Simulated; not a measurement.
# Tb4In2Si4, r2SCAN: a self-consistent calculation at fixed positions

Program: an electronic-structure code (development build), plane waves with its own PAW datasets. The cell is a known structure type with other elements put in, then strained and with its atoms displaced. It was generated, and needn't be a real material.

## Input

Lengths are in Å, energies in eV and positions fractional. Keys for the starting density, mixing and convergence are left out.

```yaml
crystal:
  lattice:
    - [7.417698, -0.007435, 0.004729]
    - [-0.007435, 7.369314, -0.000596]
    - [0.002713, -0.000342, 4.230296]
  atoms:
    - { symbol: Tb, position: [0.170756, 0.67851, 0.516399] }
    - { symbol: Tb, position: [0.321937, 0.190272, 0.49623] }
    - { symbol: Tb, position: [0.822541, 0.32553, 0.501721] }
    - { symbol: Tb, position: [0.678622, 0.825145, 0.497072] }
    - { symbol: In, position: [0.003865, 0.996601, 0.98618] }
    - { symbol: In, position: [0.485614, 0.498912, 0.998294] }
    - { symbol: Si, position: [0.380548, 0.885133, 0.989171] }
    - { symbol: Si, position: [0.119162, 0.372699, 0.01214] }
    - { symbol: Si, position: [0.619944, 0.130908, 0.986504] }
    - { symbol: Si, position: [0.881826, 0.622067, 0.003916] }
kpoints:
  mp_grid: { grid: [3, 3, 4], shift: [0.5, 0.0, 0.0] }
magnetization:
  spin_polarized: false
scf:
  occupations: { method: fermi_dirac }
  lower_state_search: standard
hamiltonian:
  pseudopotentials: { kind: paw }
  xc: r2scan
basis:
  ecutwfc: 500
```

## Result

- Free energy: -53592.0716 eV per cell, -5359.2072 eV per atom (its zero depends on the PAW datasets)
- Energy extrapolated to zero smearing: -53591.8087 eV per cell
- Valence electrons: 118
- k-points at the start of the run: 19
- Spin: not polarised

Electrons near each atom are the smooth valence density's integral over a sphere (radii in Å: Tb 1.40, In 1.40, Si 1.40). The spheres may overlap, only waves up to 11 Å⁻¹ are summed, and the values aren't ionic charges.

| Atom | Electrons |
|---|---|
| Tb 1 | 16.80 |
| Tb 2 | 16.81 |
| Tb 3 | 16.80 |
| Tb 4 | 16.78 |
| In 5 | 11.46 |
| In 6 | 11.46 |
| Si 7 | 3.29 |
| Si 8 | 3.35 |
| Si 9 | 3.31 |
| Si 10 | 3.32 |

Long-wave Fourier components of the smooth valence density, as its integral over the cell times exp(-iG·r), in electrons:

| h k l | d, Å | Re | Im |
|---|---|---|---|
| 1 0 0 | 7.418 | 0.89 | -1.00 |
| 0 1 0 | 7.369 | -1.16 | -0.65 |
| 1 -1 0 | 5.233 | 4.30 | 0.01 |
| 1 1 0 | 5.223 | 2.72 | 2.66 |
| 0 0 1 | 4.230 | -29.5 | 2.09 |
| 2 0 0 | 3.709 | -13.8 | 0.59 |
| 0 2 0 | 3.685 | -15.7 | 2.59 |
| 1 0 1 | 3.677 | 0.38 | -0.03 |
| 1 0 -1 | 3.673 | -1.53 | -2.64 |
| 0 1 -1 | 3.669 | 2.12 | 0.29 |
| 0 1 1 | 3.668 | -0.36 | 0.53 |
| 2 -1 0 | 3.316 | -31.6 | -3.70 |
| 2 1 0 | 3.310 | 31.9 | -1.54 |
| 1 -2 0 | 3.303 | 30.4 | 1.46 |

This state isn't known to be the ground state.
